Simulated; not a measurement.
# Zn4Tb2, PBE +U: a self-consistent calculation at fixed positions

Program: an electronic-structure code (development build), plane waves with its own PAW datasets. The cell matches entry 1527285 of the Crystallography Open Database, at 1.013 times its volume per atom.

## Input

Lengths are in Å, energies in eV and positions fractional. Keys for the starting density, mixing and convergence are left out.

```yaml
crystal:
  lattice:
    - [-2.24995001, 3.57601963, 3.80397708]
    - [2.24995001, -3.57601963, 3.80397708]
    - [2.24995001, 3.57601963, -3.80397708]
  atoms:
    - { symbol: Zn, position: [0.197, 0.154, 0.043] }
    - { symbol: Zn, position: [0.611, 0.154, 0.457] }
    - { symbol: Zn, position: [0.803, 0.846, 0.957] }
    - { symbol: Zn, position: [0.389, 0.846, 0.543] }
    - { symbol: Tb, position: [0.791, 0.541, 0.25] }
    - { symbol: Tb, position: [0.209, 0.459, 0.75] }
kpoints:
  mp_grid: { grid: [4, 5, 5], shift: [0.0, 0.0, 0.5] }
magnetization:
  spin_polarized: true
scf:
  occupations: { method: fermi_dirac }
hamiltonian:
  pseudopotentials: { kind: paw }
  xc: pbe
  hubbard:
    projectors: all-electron-ortho-atomic
    sites: [{ species: Tb, l: f, u: 7.72, j: 0.45 }]
basis:
  ecutwfc: 420
```

## Result

- Free energy: -33165.0354 eV per cell, -5527.5059 eV per atom (its zero depends on the PAW datasets)
- Energy extrapolated to zero smearing: -33164.9552 eV per cell
- Valence electrons: 86
- k-points at the start of the run: 51 (the crystal's symmetry wasn't imposed)
- Spin: collinear
- Total spin moment of the cell: about -13.2 μB

Electrons near each atom are the smooth valence density's integral over a sphere (radii in Å: Zn 1.40, Tb 1.40). The spheres may overlap, only waves up to 11 Å⁻¹ are summed, and the values aren't ionic charges. The spin moments are the program's own, from other spheres that don't overlap.

| Atom | Electrons | Spin moment, μB |
|---|---|---|
| Zn 1 | 11.36 | -0.01 |
| Zn 2 | 11.36 | -0.01 |
| Zn 3 | 11.36 | -0.01 |
| Zn 4 | 11.36 | -0.01 |
| Tb 5 | 16.67 | -6.22 |
| Tb 6 | 16.67 | -6.22 |

Long-wave Fourier components of the smooth valence density, as its integral over the cell times exp(-iG·r), in electrons:

| h k l | d, Å | Re | Im |
|---|---|---|---|
| 0 1 -1 | 5.211 | 1.32 | 0.00 |
| 1 0 0 | 5.211 | -1.32 | 0.00 |
| 0 1 0 | 3.873 | -4.56 | 0.00 |
| 1 0 -1 | 3.873 | -4.56 | 0.00 |
| 1 1 -1 | 3.804 | 9.91 | 0.00 |
| 1 -1 1 | 3.576 | 5.90 | 0.00 |
| 0 2 -1 | 2.692 | 18.1 | 0.00 |
| 1 1 0 | 2.692 | -18.1 | 0.00 |
| 1 1 -2 | 2.692 | 18.1 | 0.00 |
| 2 0 -1 | 2.692 | -18.1 | 0.00 |
| 0 1 -2 | 2.627 | 34.9 | 0.00 |
| 1 0 1 | 2.627 | 34.9 | 0.00 |
| 1 -2 1 | 2.627 | 34.9 | 0.00 |
| 2 -1 0 | 2.627 | 34.9 | 0.00 |

This state isn't known to be the ground state. An open f shell has many self-consistent states, and a run often ends in a higher one.
